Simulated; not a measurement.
# Sc8Se8, PBE: a self-consistent calculation at fixed positions

Program: an electronic-structure code (development build), plane waves with its own PAW datasets. The cell is a crystal's, with a point defect. It was generated, and needn't be a real material. It carries a charge of -1 e.

## Input

Lengths are in Å, energies in eV and positions fractional. Keys for the starting density, mixing and convergence are left out.

```yaml
crystal:
  lattice:
    - [-2.841449, 5.636194, 2.866105]
    - [5.285342, -0.032069, 5.39879]
    - [5.373446, 5.541554, -0.120173]
  atoms:
    - { symbol: Sc, position: [0.249757, 0.356943, 0.248367] }
    - { symbol: Se, position: [0.241186, 0.381879, 0.760548] }
    - { symbol: Se, position: [0.245251, 0.870127, 0.293177] }
    - { symbol: Se, position: [0.237357, 0.88858, 0.721018] }
    - { symbol: Se, position: [0.766339, 0.115448, 0.243859] }
    - { symbol: Se, position: [0.72795, 0.139451, 0.774072] }
    - { symbol: Se, position: [0.756681, 0.619, 0.249206] }
    - { symbol: Se, position: [0.737441, 0.601309, 0.7697] }
    - { symbol: Sc, position: [0.008064, 0.006281, 0.989158] }
    - { symbol: Sc, position: [0.994874, 0.001345, 0.534368] }
    - { symbol: Sc, position: [0.996462, 0.497644, 0.004234] }
    - { symbol: Sc, position: [0.027877, 0.51908, 0.482109] }
    - { symbol: Sc, position: [0.493147, 0.773632, 0.981286] }
    - { symbol: Se, position: [0.491144, 0.734487, 0.519967] }
    - { symbol: Sc, position: [0.498568, 0.27247, 0.991506] }
    - { symbol: Sc, position: [0.478642, 0.250574, 0.515905] }
kpoints:
  mp_grid: { grid: [3, 3, 3], shift: [0.5, 0.0, 0.0] }
magnetization:
  spin_polarized: true
scf:
  occupations: { method: fermi_dirac, width: 0.0125 }
hamiltonian:
  pseudopotentials: { kind: paw }
  xc: pbe
total_charge: -1
basis:
  ecutwfc: 420
```

## Result

- Free energy: -60839.9167 eV per cell, -3802.4948 eV per atom (its zero depends on the PAW datasets)
- Energy extrapolated to zero smearing: -60839.9127 eV per cell
- Valence electrons: 217
- k-points at the start of the run: 14
- Spin: collinear

Electrons near each atom are the smooth valence density's integral over a sphere (radii in Å: Sc 1.40, Se 1.40). The spheres may overlap, only waves up to 11 Å⁻¹ are summed, and the values aren't ionic charges. The spin moments are the program's own, from other spheres that don't overlap.

| Atom | Electrons | Spin moment, μB |
|---|---|---|
| Sc 1 | 9.96 | 0.56 |
| Se 2 | 15.27 | -0.03 |
| Se 3 | 15.17 | -0.01 |
| Se 4 | 15.30 | -0.01 |
| Se 5 | 15.12 | -0.02 |
| Se 6 | 15.25 | 0.00 |
| Se 7 | 15.14 | -0.01 |
| Se 8 | 15.23 | -0.02 |
| Sc 9 | 9.59 | -0.05 |
| Sc 10 | 9.74 | 0.12 |
| Sc 11 | 9.71 | 0.03 |
| Sc 12 | 9.63 | 0.14 |
| Sc 13 | 9.52 | 0.06 |
| Se 14 | 15.07 | -0.29 |
| Sc 15 | 9.82 | 0.09 |
| Sc 16 | 9.59 | 0.16 |

Long-wave Fourier components of the smooth valence density, as the integral over the cell of the density times exp(-iG·r), in electrons:

| h k l | d, Å | Re | Im |
|---|---|---|---|
| 0 1 0 | 6.575 | 0.82 | 5.85 |
| 1 0 0 | 6.548 | -3.72 | 0.54 |
| 0 1 1 | 6.451 | 1.11 | -14.9 |
| 0 0 1 | 6.425 | -5.61 | 10.6 |
| 1 0 1 | 5.596 | 10.2 | 5.85 |
| 1 1 1 | 5.060 | -5.74 | 8.45 |
| 1 -1 0 | 5.054 | -2.37 | -1.38 |
| 1 1 0 | 4.312 | 6.88 | -8.90 |
| 1 -1 -1 | 4.239 | 2.68 | -4.29 |
| 1 0 -1 | 3.979 | -0.88 | 16.9 |
| 0 2 1 | 3.777 | -0.35 | 1.74 |
| 0 1 -1 | 3.761 | -7.65 | -9.06 |
| 1 -1 1 | 3.751 | 0.47 | 2.54 |
| 1 1 2 | 3.707 | -3.00 | -2.19 |

This state isn't known to be the ground state.
